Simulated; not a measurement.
# Ag4Gd2, PBE: a self-consistent calculation at fixed positions

Program: an electronic-structure code (development build), plane waves with its own PAW datasets. The cell matches entry 1509804 of the Crystallography Open Database, at 0.986 times its volume per atom.

## Input

Lengths are in Å, energies in eV and positions fractional. Keys for the starting density, mixing and convergence are left out.

```yaml
crystal:
  lattice:
    - [0.0, 0.0, 9.30916105]
    - [-3.72585434, 3.72585434, 0.0]
    - [1.86292717, 1.86292717, -4.65458052]
  atoms:
    - { symbol: Ag, position: [0.327, 0.0, 0.0] }
    - { symbol: Ag, position: [0.827, 0.5, 0.0] }
    - { symbol: Ag, position: [0.173, 0.5, 0.0] }
    - { symbol: Ag, position: [0.673, 0.0, 0.0] }
    - { symbol: Gd, position: [0.0, 0.0, 0.0] }
    - { symbol: Gd, position: [0.5, 0.5, 0.0] }
kpoints:
  mp_grid: { grid: [4, 4, 7], shift: [0.0, 0.0, 0.0] }
magnetization:
  spin_polarized: true
scf:
  occupations: { method: fermi_dirac, width: 0.1159 }
hamiltonian:
  pseudopotentials: { kind: paw }
  xc: pbe
basis:
  ecutwfc: 420
```

## Result

- Free energy: -49028.4719 eV per cell, -8171.4120 eV per atom (its zero depends on the PAW datasets)
- Energy extrapolated to zero smearing: -49028.3811 eV per cell
- Valence electrons: 112
- k-points at the start of the run: 58 (the crystal's symmetry wasn't imposed)
- Spin: collinear
- Total spin moment of the cell: about 0.0 μB

Electrons near each atom are the smooth valence density's integral over a sphere (radii in Å: Ag 1.40, Gd 1.40). The spheres may overlap, only waves up to 11 Å⁻¹ are summed, and the values aren't ionic charges. The spin moments are the program's own, from other spheres that don't overlap.

| Atom | Electrons | Spin moment, μB |
|---|---|---|
| Ag 1 | 18.11 | 0.00 |
| Ag 2 | 18.11 | 0.00 |
| Ag 3 | 18.11 | 0.00 |
| Ag 4 | 18.11 | 0.00 |
| Gd 5 | 15.73 | -6.97 |
| Gd 6 | 15.73 | 6.97 |

Long-wave Fourier components of the smooth valence density, as its integral over the cell times exp(-iG·r), in electrons:

| h k l | d, Å | Re | Im |
|---|---|---|---|
| 2 0 -1 | 4.655 | -8.34 | 0.00 |
| 1 -1 0 | 3.459 | -2.63 | 0.00 |
| 1 1 0 | 3.459 | -2.63 | 0.00 |
| 1 1 -1 | 3.459 | -2.63 | 0.00 |
| 1 -1 -1 | 3.459 | -2.63 | 0.00 |
| 0 0 1 | 2.635 | 63.8 | 0.00 |
| 0 2 0 | 2.635 | 63.8 | 0.00 |
| 3 1 -1 | 2.384 | 57.3 | 0.00 |
| 3 -1 -1 | 2.384 | 57.3 | 0.00 |
| 3 1 -2 | 2.384 | 57.3 | 0.00 |
| 3 -1 -2 | 2.384 | 57.3 | 0.00 |
| 4 0 -2 | 2.327 | 1.68 | 0.00 |
| 2 0 0 | 2.293 | -6.38 | 0.00 |
| 2 2 -1 | 2.293 | -6.39 | 0.00 |

This state isn't known to be the ground state.
